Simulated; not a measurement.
# Rh2, LDA: a self-consistent calculation at fixed positions

Program: an electronic-structure code (development build), plane waves with its own PAW datasets. The cell is a known structure type with other elements put in, at an estimated volume. It was generated, and needn't be a real material.

## Input

Lengths are in Å, energies in eV and positions fractional. Keys for the starting density, mixing and convergence are left out.

```yaml
crystal:
  lattice:
    - [2.651792, 0.0, 0.0]
    - [-1.325896, 2.296521, 0.0]
    - [0.0, 0.0, 4.199181]
  atoms:
    - { symbol: Rh, position: [0.3333, 0.6667, 0.25] }
    - { symbol: Rh, position: [0.6666, 0.3333, 0.75] }
kpoints:
  mp_grid: { grid: [8, 8, 4], shift: [0.0, 0.0, 0.5] }
magnetization:
  spin_polarized: false
scf:
  occupations: { method: fermi_dirac, width: 0.0258 }
  lower_state_search: "off"
hamiltonian:
  pseudopotentials: { kind: paw }
  xc: lda
basis:
  ecutwfc: 420
```

## Result

- Free energy: -12557.0907 eV per cell, -6278.5454 eV per atom (its zero depends on the PAW datasets)
- Energy extrapolated to zero smearing: -12557.0845 eV per cell
- Valence electrons: 34
- k-points at the start of the run: 42
- Spin: not polarised

Electrons near each atom are the smooth valence density's integral over a sphere (radii in Å: Rh 1.40). The spheres may overlap, only waves up to 11 Å⁻¹ are summed, and the values aren't ionic charges.

| Atom | Electrons |
|---|---|
| Rh 1 | 16.69 |
| Rh 2 | 16.69 |

Long-wave Fourier components of the smooth valence density, as its integral over the cell times exp(-iG·r), in electrons:

| h k l | d, Å | Re | Im |
|---|---|---|---|
| 0 1 0 | 2.296 | -8.05 | 0.00 |
| 1 0 0 | 2.296 | -8.05 | 0.00 |
| 1 -1 0 | 2.296 | -8.05 | 0.00 |
| 0 0 2 | 2.100 | -14.3 | 0.00 |
| 0 1 1 | 2.015 | 11.6 | 0.00 |
| 0 1 -1 | 2.015 | -11.6 | 0.00 |
| 1 0 1 | 2.015 | -11.6 | 0.00 |
| 1 0 -1 | 2.015 | 11.6 | 0.00 |
| 1 -1 1 | 2.015 | 11.6 | 0.00 |
| 1 -1 -1 | 2.015 | -11.6 | 0.00 |
| 0 1 2 | 1.550 | 4.08 | 0.00 |
| 0 1 -2 | 1.550 | 4.08 | 0.00 |
| 1 0 2 | 1.550 | 4.08 | 0.00 |
| 1 0 -2 | 1.550 | 4.08 | 0.00 |

This state isn't known to be the ground state.
